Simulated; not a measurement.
# LuF6RuK2, RPBE: a self-consistent calculation at fixed positions

Program: an electronic-structure code (development build), plane waves with its own PAW datasets. The cell is a known structure type with other elements put in, at an estimated volume. It was generated, and needn't be a real material.

## Input

Lengths are in Å, energies in eV and positions fractional. Keys for the starting density, mixing and convergence are left out.

```yaml
crystal:
  lattice:
    - [0.0, 4.24710209, 4.24710209]
    - [4.24710209, 0.0, 4.24710209]
    - [4.24710209, 4.24710209, 0.0]
  atoms:
    - { symbol: Lu, position: [0.0, 0.0, 0.0] }
    - { symbol: F, position: [0.7369, 0.2631, 0.2631] }
    - { symbol: F, position: [0.2631, 0.7369, 0.2631] }
    - { symbol: F, position: [0.2631, 0.7369, 0.7369] }
    - { symbol: F, position: [0.7369, 0.2631, 0.7369] }
    - { symbol: F, position: [0.2631, 0.2631, 0.7369] }
    - { symbol: F, position: [0.7369, 0.7369, 0.2631] }
    - { symbol: Ru, position: [0.5, 0.5, 0.5] }
    - { symbol: K, position: [0.25, 0.25, 0.25] }
    - { symbol: K, position: [0.75, 0.75, 0.75] }
kpoints:
  mp_grid: { grid: [4, 4, 4], shift: [0.0, 0.0, 0.0] }
magnetization:
  spin_polarized: false
scf:
  occupations: { method: methfessel_paxton, width: 0.0447 }
  lower_state_search: "off"
hamiltonian:
  pseudopotentials: { kind: paw }
  xc: rpbe
basis:
  ecutwfc: 420
```

## Result

- Free energy: -28583.2004 eV per cell, -2858.3200 eV per atom (its zero depends on the PAW datasets)
- Energy extrapolated to zero smearing: -28583.2005 eV per cell
- Valence electrons: 101
- k-points at the start of the run: 8
- Spin: not polarised

Electrons near each atom are the smooth valence density's integral over a sphere (radii in Å: Lu 1.40, F 0.96, Ru 1.40, K 1.40). The spheres may overlap, only waves up to 11 Å⁻¹ are summed, and the values aren't ionic charges.

| Atom | Electrons |
|---|---|
| Lu 1 | 22.91 |
| F 2 | 6.75 |
| F 3 | 6.75 |
| F 4 | 6.75 |
| F 5 | 6.75 |
| F 6 | 6.75 |
| F 7 | 6.75 |
| Ru 8 | 15.66 |
| K 9 | 7.84 |
| K 10 | 7.84 |

Long-wave Fourier components of the smooth valence density, as its integral over the cell times exp(-iG·r), in electrons:

| h k l | d, Å | Re | Im |
|---|---|---|---|
| 0 0 1 | 4.904 | 4.80 | 0.00 |
| 0 1 0 | 4.904 | 4.80 | 0.00 |
| 1 0 0 | 4.904 | 4.80 | 0.00 |
| 1 1 1 | 4.904 | 4.80 | 0.00 |
| 0 1 1 | 4.247 | 32.1 | 0.00 |
| 1 0 1 | 4.247 | 32.1 | 0.00 |
| 1 1 0 | 4.247 | 32.1 | 0.00 |
| 0 1 -1 | 3.003 | 26.3 | 0.00 |
| 1 0 -1 | 3.003 | 26.3 | 0.00 |
| 1 1 2 | 3.003 | 26.3 | 0.00 |
| 1 2 1 | 3.003 | 26.3 | 0.00 |
| 1 -1 0 | 3.003 | 26.3 | 0.00 |
| 2 1 1 | 3.003 | 26.3 | 0.00 |
| 0 1 2 | 2.561 | 8.07 | 0.00 |

This state isn't known to be the ground state.
